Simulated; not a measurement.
# NaS2Cr, r2SCAN: a self-consistent calculation at fixed positions

Program: an electronic-structure code (development build), plane waves with its own PAW datasets. The cell matches entry 1538537 of the Crystallography Open Database, at 1.012 times its volume per atom.

## Input

Lengths are in Å, energies in eV and positions fractional. Keys for the starting density, mixing and convergence are left out.

```yaml
crystal:
  lattice:
    - [1.7743264, 1.02440991, 6.52360673]
    - [-1.7743264, 1.02440991, 6.52360673]
    - [0.0, -2.04881981, 6.52360673]
  atoms:
    - { symbol: Na, position: [0.5, 0.5, 0.5] }
    - { symbol: S, position: [0.263, 0.263, 0.263] }
    - { symbol: S, position: [0.737, 0.737, 0.737] }
    - { symbol: Cr, position: [0.0, 0.0, 0.0] }
kpoints:
  mp_grid: { grid: [6, 6, 6], shift: [0.5, 0.5, 0.5] }
magnetization:
  spin_polarized: false
scf:
  occupations: { method: gaussian, width: 0.1741 }
  lower_state_search: "off"
hamiltonian:
  pseudopotentials: { kind: paw }
  xc: r2scan
basis:
  ecutwfc: 500
```

## Result

- Free energy: -6685.6790 eV per cell, -1671.4197 eV per atom (its zero depends on the PAW datasets)
- Energy extrapolated to zero smearing: -6685.6237 eV per cell
- Valence electrons: 35
- k-points at the start of the run: 28
- Spin: not polarised

Electrons near each atom are the smooth valence density's integral over a sphere (radii in Å: Na 1.40, S 1.32, Cr 1.40). The spheres may overlap, only waves up to 11 Å⁻¹ are summed, and the values aren't ionic charges.

| Atom | Electrons |
|---|---|
| Na 1 | 8.34 |
| S 2 | 5.40 |
| S 3 | 5.40 |
| Cr 4 | 13.21 |

Long-wave Fourier components of the smooth valence density, as its integral over the cell times exp(-iG·r), in electrons:

| h k l | d, Å | Re | Im |
|---|---|---|---|
| 1 1 1 | 6.524 | 6.88 | 0.00 |
| 2 2 2 | 3.262 | 11.2 | 0.00 |
| 0 0 1 | 3.036 | 2.27 | 0.00 |
| 0 1 0 | 3.036 | 2.27 | 0.00 |
| 1 0 0 | 3.036 | 2.27 | 0.00 |
| 1 0 1 | 2.932 | 10.7 | 0.00 |
| 0 1 1 | 2.932 | 10.7 | 0.00 |
| 1 1 0 | 2.932 | 10.7 | 0.00 |
| 1 1 2 | 2.602 | 18.4 | 0.00 |
| 2 1 1 | 2.602 | 18.4 | 0.00 |
| 1 2 1 | 2.602 | 18.4 | 0.00 |
| 1 2 2 | 2.417 | 0.61 | 0.00 |
| 2 1 2 | 2.417 | 0.61 | 0.00 |
| 2 2 1 | 2.417 | 0.61 | 0.00 |

This state isn't known to be the ground state.
